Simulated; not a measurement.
# I3Yb3Bi6O12, a composed functional: a self-consistent calculation at fixed positions

Program: an electronic-structure code (development build), plane waves with its own PAW datasets. The cell is a slab in vacuum. It was generated, and needn't be a real material.

## Input

Lengths are in Å, energies in eV and positions fractional. Keys for the starting density, mixing and convergence are left out.

```yaml
crystal:
  lattice:
    - [3.856948, 0.0, 0.0]
    - [0.024699, 3.851522, 0.0]
    - [0.0, 0.0, 40.191093]
  atoms:
    - { symbol: I, position: [0.007122, 0.991673, 0.103154] }
    - { symbol: I, position: [0.011084, 0.000517, 0.338557] }
    - { symbol: I, position: [0.014705, 0.019831, 0.575666] }
    - { symbol: Yb, position: [0.990984, 0.0397, 0.222076], spin: 1.0 }
    - { symbol: Yb, position: [0.011154, 0.016241, 0.458004], spin: -1.0 }
    - { symbol: Yb, position: [0.007239, 0.998164, 0.694024], spin: -1.0 }
    - { symbol: Bi, position: [0.505712, 0.495734, 0.161423] }
    - { symbol: Bi, position: [0.513743, 0.507412, 0.396905] }
    - { symbol: Bi, position: [0.516927, 0.501798, 0.634863] }
    - { symbol: Bi, position: [0.513381, 0.497501, 0.044897] }
    - { symbol: Bi, position: [0.510943, 0.507292, 0.280489] }
    - { symbol: Bi, position: [0.499223, 0.498032, 0.51726] }
    - { symbol: O, position: [0.510383, 0.015012, 0.188329] }
    - { symbol: O, position: [0.509102, 0.997338, 0.424981] }
    - { symbol: O, position: [0.519535, 0.017536, 0.662574] }
    - { symbol: O, position: [0.006666, 0.485921, 0.187554] }
    - { symbol: O, position: [0.008234, 0.517552, 0.425062] }
    - { symbol: O, position: [0.034955, 0.501786, 0.662896] }
    - { symbol: O, position: [0.521142, 0.004841, 0.017367] }
    - { symbol: O, position: [0.509056, 0.013625, 0.25386] }
    - { symbol: O, position: [0.507074, 0.00321, 0.491325] }
    - { symbol: O, position: [0.99357, 0.508346, 0.016419] }
    - { symbol: O, position: [0.001668, 0.498521, 0.252885] }
    - { symbol: O, position: [0.026745, 0.494355, 0.490848] }
kpoints:
  mp_grid: { grid: [5, 5, 1], shift: [0.5, 0.0, 0.0] }
magnetization:
  spin_polarized: true
scf:
  occupations: { method: fermi_dirac }
hamiltonian:
  pseudopotentials: { kind: paw }
  xc: { exchange: slater, correlation: vwn5 }
basis:
  ecutwfc: 420
```

## Result

- Free energy: -141944.5233 eV per cell, -5914.3551 eV per atom (its zero depends on the PAW datasets)
- Energy extrapolated to zero smearing: -141944.2220 eV per cell
- Valence electrons: 285
- k-points at the start of the run: 13
- Spin: collinear

Electrons near each atom are the smooth valence density's integral over a sphere (radii in Å: I 1.40, Yb 1.40, Bi 1.40, O 0.95). The spheres may overlap, only waves up to 11 Å⁻¹ are summed, and the values aren't ionic charges. The spin moments are the program's own, from other spheres that don't overlap.

| Atom | Electrons | Spin moment, μB |
|---|---|---|
| I 1 | 15.09 | 0.07 |
| I 2 | 15.12 | 0.00 |
| I 3 | 15.11 | 0.00 |
| Yb 4 | 22.22 | 0.77 |
| Yb 5 | 22.15 | -0.73 |
| Yb 6 | 22.18 | 0.00 |
| Bi 7 | 12.83 | 0.00 |
| Bi 8 | 12.77 | 0.00 |
| Bi 9 | 12.78 | 0.00 |
| Bi 10 | 12.76 | 0.01 |
| Bi 11 | 12.81 | 0.00 |
| Bi 12 | 12.87 | 0.00 |
| O 13 | 5.68 | 0.04 |
| O 14 | 5.67 | -0.03 |
| O 15 | 5.69 | 0.00 |
| O 16 | 5.69 | 0.05 |
| O 17 | 5.67 | -0.03 |
| O 18 | 5.68 | 0.00 |
| O 19 | 5.40 | 0.61 |
| O 20 | 5.70 | 0.03 |
| O 21 | 5.69 | -0.02 |
| O 22 | 5.39 | 0.63 |
| O 23 | 5.70 | 0.03 |
| O 24 | 5.70 | -0.02 |

Long-wave Fourier components of the smooth valence density, as its integral over the cell times exp(-iG·r), in electrons:

| h k l | d, Å | Re | Im |
|---|---|---|---|
| 0 0 1 | 40.191 | -67.5 | -72.1 |
| 0 0 2 | 20.096 | 0.66 | -55.4 |
| 0 0 3 | 13.397 | 6.08 | -9.31 |
| 0 0 4 | 10.048 | 22.0 | 44.0 |
| 0 0 5 | 8.038 | -4.09 | -60.3 |
| 0 0 6 | 6.699 | 17.7 | -20.2 |
| 0 0 7 | 5.742 | -2.85 | 2.67 |
| 0 0 8 | 5.024 | -17.4 | 1.00 |
| 0 0 9 | 4.466 | 22.8 | -29.1 |
| 0 0 10 | 4.019 | 6.87 | 0.31 |
| 1 0 0 | 3.857 | 33.9 | 0.18 |
| 0 1 0 | 3.852 | 33.3 | -8.12 |
| 1 0 1 | 3.839 | -14.4 | 4.20 |
| 1 0 -1 | 3.839 | -19.8 | 3.80 |

This state isn't known to be the ground state.
